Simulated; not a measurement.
# Ge4Ir4Ce4, a composed functional: a self-consistent calculation at fixed positions

Program: an electronic-structure code (development build), plane waves with its own PAW datasets. The cell is strained, with displaced atoms. It was generated, and needn't be a real material.

## Input

Lengths are in Å, energies in eV and positions fractional. Keys for the starting density, mixing and convergence are left out.

```yaml
crystal:
  lattice:
    - [7.177238, 0.17518, 0.152605]
    - [0.108353, 4.150897, 0.181466]
    - [0.163416, 0.31417, 7.904666]
  atoms:
    - { symbol: Ge, position: [0.297517, 0.27254, 0.426324] }
    - { symbol: Ge, position: [0.179933, 0.742879, 0.912882] }
    - { symbol: Ge, position: [0.823089, 0.232972, 0.090905] }
    - { symbol: Ge, position: [0.677985, 0.739908, 0.582338] }
    - { symbol: Ir, position: [0.70774, 0.246198, 0.419048] }
    - { symbol: Ir, position: [0.792103, 0.735285, 0.917109] }
    - { symbol: Ir, position: [0.201609, 0.22848, 0.103926] }
    - { symbol: Ir, position: [0.301944, 0.75872, 0.586065] }
    - { symbol: Ce, position: [0.992628, 0.260584, 0.700794] }
    - { symbol: Ce, position: [0.499144, 0.733936, 0.188182] }
    - { symbol: Ce, position: [0.486094, 0.228852, 0.806688] }
    - { symbol: Ce, position: [0.015708, 0.755556, 0.291624] }
kpoints:
  mp_grid: { grid: [3, 4, 3], shift: [0.0, 0.5, 0.5] }
magnetization:
  spin_polarized: false
scf:
  occupations: { method: fermi_dirac }
  lower_state_search: "off"
hamiltonian:
  pseudopotentials: { kind: paw }
  xc: { exchange: { rpw86: 0.62, rpbe: 0.38 }, correlation: pbe }
basis:
  ecutwfc: 420
```

## Result

- Free energy: -91687.5992 eV per cell, -7640.6333 eV per atom (its zero depends on the PAW datasets)
- Energy extrapolated to zero smearing: -91687.3147 eV per cell
- Valence electrons: 172
- k-points at the start of the run: 18
- Spin: not polarised

Electrons near each atom are the smooth valence density's integral over a sphere (radii in Å: Ge 1.40, Ir 1.40, Ce 1.40). The spheres may overlap, only waves up to 11 Å⁻¹ are summed, and the values aren't ionic charges.

| Atom | Electrons |
|---|---|
| Ge 1 | 13.35 |
| Ge 2 | 13.22 |
| Ge 3 | 13.28 |
| Ge 4 | 13.30 |
| Ir 5 | 16.06 |
| Ir 6 | 16.08 |
| Ir 7 | 16.15 |
| Ir 8 | 16.14 |
| Ce 9 | 9.43 |
| Ce 10 | 9.45 |
| Ce 11 | 9.45 |
| Ce 12 | 9.51 |

Long-wave Fourier components of the smooth valence density, as its integral over the cell times exp(-iG·r), in electrons:

| h k l | d, Å | Re | Im |
|---|---|---|---|
| 0 0 1 | 7.879 | -0.29 | -0.94 |
| 1 0 0 | 7.166 | 1.43 | -1.83 |
| 1 0 1 | 5.407 | 18.6 | -1.53 |
| 1 0 -1 | 5.202 | 20.5 | 3.88 |
| 0 1 0 | 4.137 | -0.03 | 0.26 |
| 0 0 2 | 3.939 | 22.7 | -3.41 |
| 0 1 1 | 3.793 | -20.9 | 0.93 |
| 1 1 0 | 3.660 | 0.55 | -3.64 |
| 2 0 0 | 3.583 | -43.9 | -1.25 |
| 0 1 -1 | 3.545 | 25.3 | 3.07 |
| 1 -1 0 | 3.511 | 0.69 | 2.15 |
| 1 0 2 | 3.510 | -7.47 | 3.50 |
| 1 1 1 | 3.442 | -3.76 | -2.21 |
| 1 0 -2 | 3.397 | 2.43 | 1.40 |

This state isn't known to be the ground state.
